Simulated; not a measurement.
# La4S8Cu4, PBE: a self-consistent calculation at fixed positions

Program: an electronic-structure code (development build), plane waves with its own PAW datasets. The cell is strained, with displaced atoms. It was generated, and needn't be a real material.

## Input

Lengths are in Å, energies in eV and positions fractional. Keys for the starting density, mixing and convergence are left out.

```yaml
crystal:
  lattice:
    - [6.564025, 0.187831, -0.085058]
    - [0.207464, 7.500533, -0.097559]
    - [-1.131188, -0.121204, 6.82372]
  atoms:
    - { symbol: La, position: [0.794259, 0.072745, 0.188527] }
    - { symbol: La, position: [0.197779, 0.551925, 0.305023] }
    - { symbol: La, position: [0.183698, 0.947681, 0.804938] }
    - { symbol: La, position: [0.804166, 0.456596, 0.696569] }
    - { symbol: S, position: [0.418716, 0.604548, 0.704377] }
    - { symbol: S, position: [0.588876, 0.136081, 0.791957] }
    - { symbol: S, position: [0.597946, 0.381755, 0.272784] }
    - { symbol: S, position: [0.422868, 0.892163, 0.224354] }
    - { symbol: Cu, position: [0.412643, 0.149198, 0.427943] }
    - { symbol: Cu, position: [0.581275, 0.648574, 0.066629] }
    - { symbol: Cu, position: [0.58108, 0.845338, 0.559394] }
    - { symbol: Cu, position: [0.407087, 0.336231, 0.943101] }
    - { symbol: S, position: [0.101528, 0.23638, 0.490386] }
    - { symbol: S, position: [0.919192, 0.720127, 0.008407] }
    - { symbol: S, position: [0.910469, 0.753081, 0.496445] }
    - { symbol: S, position: [0.101749, 0.264054, 0.994638] }
kpoints:
  mp_grid: { grid: [3, 3, 3], shift: [0.0, 0.0, 0.5] }
magnetization:
  spin_polarized: false
scf:
  occupations: { method: fermi_dirac }
  lower_state_search: "off"
hamiltonian:
  pseudopotentials: { kind: paw }
  xc: pbe
basis:
  ecutwfc: 420
```

## Result

- Free energy: -58740.1121 eV per cell, -3671.2570 eV per atom (its zero depends on the PAW datasets)
- Energy extrapolated to zero smearing: -58740.1118 eV per cell
- Valence electrons: 168
- k-points at the start of the run: 14
- Spin: not polarised

Electrons near each atom are the smooth valence density's integral over a sphere (radii in Å: La 1.40, S 1.32, Cu 1.40). The spheres may overlap, only waves up to 11 Å⁻¹ are summed, and the values aren't ionic charges.

| Atom | Electrons |
|---|---|
| La 1 | 8.20 |
| La 2 | 8.21 |
| La 3 | 8.15 |
| La 4 | 8.22 |
| S 5 | 5.41 |
| S 6 | 5.43 |
| S 7 | 5.46 |
| S 8 | 5.43 |
| Cu 9 | 18.63 |
| Cu 10 | 18.46 |
| Cu 11 | 18.51 |
| Cu 12 | 18.77 |
| S 13 | 5.45 |
| S 14 | 5.43 |
| S 15 | 5.43 |
| S 16 | 5.50 |

Long-wave Fourier components of the smooth valence density, as its integral over the cell times exp(-iG·r), in electrons:

| h k l | d, Å | Re | Im |
|---|---|---|---|
| 0 1 0 | 7.490 | -1.22 | -2.29 |
| 0 0 1 | 6.807 | 0.73 | -2.96 |
| 1 0 0 | 6.455 | -50.1 | -1.44 |
| 1 0 -1 | 5.157 | 0.39 | -2.88 |
| 0 1 -1 | 5.102 | -24.0 | -3.04 |
| 1 1 0 | 5.018 | -24.7 | -0.58 |
| 0 1 1 | 4.975 | -25.9 | -3.72 |
| 1 -1 0 | 4.771 | 22.1 | -2.12 |
| 1 1 -1 | 4.372 | 21.1 | 1.51 |
| 1 0 1 | 4.321 | 0.17 | 2.39 |
| 1 -1 -1 | 4.133 | 21.3 | -3.00 |
| 1 1 1 | 3.773 | 33.2 | 3.21 |
| 0 2 0 | 3.745 | -18.6 | -4.21 |
| 1 -1 1 | 3.714 | 33.2 | -0.07 |

This state isn't known to be the ground state.
